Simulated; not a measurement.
# NaH2, LDA: a self-consistent calculation at fixed positions

Program: an electronic-structure code (development build), plane waves with its own PAW datasets. The system is an isolated atom, molecule or cluster in a periodic box.

## Input

Lengths are in Å, energies in eV and positions fractional. Keys for the starting density, mixing and convergence are left out.

```yaml
crystal:
  lattice:
    - [12.38708, 0.0, 0.0]
    - [0.0, 12.38708, 0.0]
    - [0.0, 0.0, 12.38708]
  atoms:
    - { symbol: Na, position: [0.5, 0.5, 0.5] }
    - { symbol: H, position: [0.5, 0.5, 0.664336169] }
    - { symbol: H, position: [0.5, 0.5, 0.335663831] }
kpoints:
  mp_grid: { grid: [1, 1, 1], shift: [0.0, 0.0, 0.0] }
magnetization:
  spin_polarized: true
scf:
  occupations: { method: gaussian, width: 0.193 }
hamiltonian:
  pseudopotentials: { kind: paw }
  xc: lda
basis:
  ecutwfc: 420
```

## Result

- Free energy: -1494.2667 eV per cell, -498.0889 eV per atom (its zero depends on the PAW datasets)
- Energy extrapolated to zero smearing: -1494.2605 eV per cell
- Valence electrons: 11
- k-points at the start of the run: 1
- Spin: collinear
- Total spin moment of the cell: about 1.0 μB

Electrons near each atom are the smooth valence density's integral over a sphere (radii in Å: Na 1.40, H 0.66). The spheres may overlap, only waves up to 11 Å⁻¹ are summed, and the values aren't ionic charges. The spin moments are the program's own, from other spheres that don't overlap.

| Atom | Electrons | Spin moment, μB |
|---|---|---|
| Na 1 | 8.27 | 0.01 |
| H 2 | 0.51 | 0.34 |
| H 3 | 0.51 | 0.34 |

Long-wave Fourier components of the smooth valence density, as its integral over the cell times exp(-iG·r), in electrons:

| h k l | d, Å | Re | Im |
|---|---|---|---|
| 0 0 1 | 12.387 | -9.56 | 0.00 |
| 0 1 0 | 12.387 | -10.7 | 0.00 |
| 1 0 0 | 12.387 | -10.7 | 0.00 |
| 0 1 1 | 8.759 | 9.37 | 0.00 |
| 0 1 -1 | 8.759 | 9.37 | 0.00 |
| 1 0 1 | 8.759 | 9.37 | 0.00 |
| 1 0 -1 | 8.759 | 9.37 | 0.00 |
| 1 1 0 | 8.759 | 10.5 | 0.00 |
| 1 -1 0 | 8.759 | 10.5 | 0.00 |
| 1 1 1 | 7.152 | -9.20 | 0.00 |
| 1 1 -1 | 7.152 | -9.20 | 0.00 |
| 1 -1 1 | 7.152 | -9.20 | 0.00 |
| 1 -1 -1 | 7.152 | -9.20 | 0.00 |
| 0 0 2 | 6.194 | 6.86 | 0.00 |

This state isn't known to be the ground state.
